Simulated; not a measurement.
# InDyPd2, PBE +U: a self-consistent calculation at fixed positions

Program: an electronic-structure code (development build), plane waves with its own PAW datasets. The cell is a known structure type with other elements put in, then strained and with its atoms displaced. It was generated, and needn't be a real material.

## Input

Lengths are in Å, energies in eV and positions fractional. Keys for the starting density, mixing and convergence are left out.

```yaml
crystal:
  lattice:
    - [0.054121, 3.325115, 3.183379]
    - [3.22557, 0.067365, 3.170135]
    - [3.269078, 3.355379, 0.023857]
  atoms:
    - { symbol: In, position: [0.976763, 0.9801, 0.042758] }
    - { symbol: Dy, position: [0.487142, 0.505401, 0.531703] }
    - { symbol: Pd, position: [0.246448, 0.240996, 0.264155] }
    - { symbol: Pd, position: [0.725532, 0.773023, 0.762858] }
kpoints:
  mp_grid: { grid: [5, 5, 5], shift: [0.0, 0.5, 0.5] }
magnetization:
  spin_polarized: true
scf:
  occupations: { method: fermi_dirac }
hamiltonian:
  pseudopotentials: { kind: paw }
  xc: pbe
  hubbard:
    projectors: all-electron-ortho-atomic
    sites: [{ species: Dy, l: f, u: 4.83, j: 0.48 }]
basis:
  ecutwfc: 420
```

## Result

- Free energy: -30150.8471 eV per cell, -7537.7118 eV per atom (its zero depends on the PAW datasets)
- Energy extrapolated to zero smearing: -30150.8110 eV per cell
- Valence electrons: 69
- k-points at the start of the run: 63
- Spin: collinear
- Total spin moment of the cell: about 5.2 μB

Electrons near each atom are the smooth valence density's integral over a sphere (radii in Å: In 1.40, Dy 1.40, Pd 1.40). The spheres may overlap, only waves up to 11 Å⁻¹ are summed, and the values aren't ionic charges. The spin moments are the program's own, from other spheres that don't overlap.

| Atom | Electrons | Spin moment, μB |
|---|---|---|
| In 1 | 11.77 | 0.00 |
| Dy 2 | 18.06 | 5.00 |
| Pd 3 | 17.53 | 0.01 |
| Pd 4 | 17.53 | 0.01 |

Eigenvalues of the Hubbard occupation matrices (spin up; spin down):

- Dy 2 4f: 1.00 1.00 1.00 1.00 1.00 1.00 1.00; 0.01 0.01 0.01 0.02 0.02 1.00 1.00

Long-wave Fourier components of the smooth valence density, as its integral over the cell times exp(-iG·r), in electrons:

| h k l | d, Å | Re | Im |
|---|---|---|---|
| 1 1 1 | 3.783 | -6.15 | 2.26 |
| 0 0 1 | 3.746 | -5.60 | 0.48 |
| 1 0 0 | 3.702 | -7.25 | -0.01 |
| 0 1 0 | 3.682 | -2.78 | 1.47 |
| 1 0 1 | 3.305 | -3.58 | -2.68 |
| 0 1 1 | 3.219 | -3.57 | -1.04 |
| 1 1 0 | 3.165 | -3.66 | 1.67 |
| 1 1 2 | 2.341 | 33.2 | -7.29 |
| 2 1 1 | 2.299 | 33.4 | 0.97 |
| 0 1 -1 | 2.273 | 32.3 | 4.47 |
| 1 -1 0 | 2.272 | 32.5 | 3.52 |
| 1 2 1 | 2.260 | 32.4 | -2.57 |
| 1 0 -1 | 2.253 | 31.5 | 7.91 |
| 2 1 2 | 2.004 | -4.08 | 1.73 |

This state isn't known to be the ground state. An open f shell has many self-consistent states, and a run often ends in a higher one.
